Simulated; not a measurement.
# B, PBE: a self-consistent calculation at fixed positions

Program: an electronic-structure code (development build), plane waves with its own PAW datasets. The system is an isolated atom, molecule or cluster in a periodic box.

## Input

Lengths are in Å, energies in eV and positions fractional. Keys for the starting density, mixing and convergence are left out.

```yaml
crystal:
  lattice:
    - [9.725755, 0.0, 0.0]
    - [0.0, 9.09275, 0.0]
    - [0.0, 0.0, 7.460526]
  atoms:
    - { symbol: B, position: [0.342422, 0.881075, 0.845041] }
kpoints:
  mp_grid: { grid: [1, 1, 1], shift: [0.0, 0.0, 0.0] }
magnetization:
  spin_polarized: false
scf:
  occupations: { method: fermi_dirac }
  lower_state_search: "off"
hamiltonian:
  pseudopotentials: { kind: paw }
  xc: pbe
basis:
  ecutwfc: 420
```

## Result

- Free energy: -149.4785 eV per cell, -149.4785 eV per atom (its zero depends on the PAW datasets)
- Energy extrapolated to zero smearing: -149.3435 eV per cell
- Valence electrons: 3
- k-points at the start of the run: 1
- Spin: not polarised

Electrons near each atom are the smooth valence density's integral over a sphere (radii in Å: B 1.15). The spheres may overlap, only waves up to 11 Å⁻¹ are summed, and the values aren't ionic charges.

| Atom | Electrons |
|---|---|
| B 1 | 1.88 |

Long-wave Fourier components of the smooth valence density, as its integral over the cell times exp(-iG·r), in electrons:

| h k l | d, Å | Re | Im |
|---|---|---|---|
| 1 0 0 | 9.726 | -1.48 | -2.26 |
| 0 1 0 | 9.093 | 1.96 | 1.81 |
| 0 0 1 | 7.460 | 1.43 | 2.10 |
| 1 1 0 | 6.642 | 0.40 | -2.38 |
| 1 -1 0 | 6.642 | -2.35 | -0.58 |
| 1 0 1 | 5.920 | 0.88 | -2.12 |
| 1 0 -1 | 5.920 | -2.30 | -0.04 |
| 0 1 1 | 5.768 | -0.34 | 2.24 |
| 0 1 -1 | 5.768 | 2.21 | -0.51 |
| 1 1 1 | 4.961 | 1.87 | -0.86 |
| 1 1 -1 | 4.961 | -1.49 | -1.43 |
| 1 -1 1 | 4.961 | -0.72 | -1.94 |
| 1 -1 -1 | 4.961 | -1.54 | 1.38 |
| 2 0 0 | 4.863 | -0.81 | 1.86 |

This state isn't known to be the ground state.
